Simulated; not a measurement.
# Cs2Br6I, PBE: a self-consistent calculation at fixed positions

Program: an electronic-structure code (development build), plane waves with its own PAW datasets. The cell is a known structure type with other elements put in, at an estimated volume. It was generated, and needn't be a real material.

## Input

Lengths are in Å, energies in eV and positions fractional. Keys for the starting density, mixing and convergence are left out.

```yaml
crystal:
  lattice:
    - [0.0, 5.506796, 5.506796]
    - [5.506796, 0.0, 5.506796]
    - [5.506796, 5.506796, 0.0]
  atoms:
    - { symbol: Cs, position: [0.25, 0.25, 0.25] }
    - { symbol: Cs, position: [0.75, 0.75, 0.75] }
    - { symbol: Br, position: [0.7698, 0.2302, 0.2302] }
    - { symbol: Br, position: [0.2302, 0.7698, 0.2302] }
    - { symbol: Br, position: [0.2302, 0.7698, 0.7698] }
    - { symbol: Br, position: [0.7698, 0.2302, 0.7698] }
    - { symbol: Br, position: [0.2302, 0.2302, 0.7698] }
    - { symbol: Br, position: [0.7698, 0.7698, 0.2302] }
    - { symbol: I, position: [0.0, 0.0, 0.0] }
kpoints:
  mp_grid: { grid: [3, 3, 3], shift: [0.0, 0.0, 0.0] }
magnetization:
  spin_polarized: false
scf:
  occupations: { method: fermi_dirac }
  lower_state_search: "off"
hamiltonian:
  pseudopotentials: { kind: paw }
  xc: pbe
basis:
  ecutwfc: 420
```

## Result

- Free energy: -35558.6750 eV per cell, -3950.9639 eV per atom (its zero depends on the PAW datasets)
- Energy extrapolated to zero smearing: -35558.6174 eV per cell
- Valence electrons: 77
- k-points at the start of the run: 4
- Spin: not polarised

Electrons near each atom are the smooth valence density's integral over a sphere (radii in Å: Cs 1.40, Br 1.40, I 1.40). The spheres may overlap, only waves up to 11 Å⁻¹ are summed, and the values aren't ionic charges.

| Atom | Electrons |
|---|---|
| Cs 1 | 6.68 |
| Cs 2 | 6.68 |
| Br 3 | 6.13 |
| Br 4 | 6.13 |
| Br 5 | 6.13 |
| Br 6 | 6.13 |
| Br 7 | 6.13 |
| Br 8 | 6.13 |
| I 9 | 15.22 |

Long-wave Fourier components of the smooth valence density, as its integral over the cell times exp(-iG·r), in electrons:

| h k l | d, Å | Re | Im |
|---|---|---|---|
| 0 0 1 | 6.359 | 18.9 | 0.00 |
| 0 1 0 | 6.359 | 18.9 | 0.00 |
| 1 0 0 | 6.359 | 18.9 | 0.00 |
| 1 1 1 | 6.359 | 18.9 | 0.00 |
| 0 1 1 | 5.507 | 12.8 | 0.00 |
| 1 0 1 | 5.507 | 12.8 | 0.00 |
| 1 1 0 | 5.507 | 12.8 | 0.00 |
| 1 2 1 | 3.894 | 13.1 | 0.00 |
| 2 1 1 | 3.894 | 13.1 | 0.00 |
| 0 1 -1 | 3.894 | 13.1 | 0.00 |
| 1 0 -1 | 3.894 | 13.1 | 0.00 |
| 1 1 2 | 3.894 | 13.1 | 0.00 |
| 1 -1 0 | 3.894 | 13.1 | 0.00 |
| 0 1 2 | 3.321 | 9.90 | 0.00 |

This state isn't known to be the ground state.
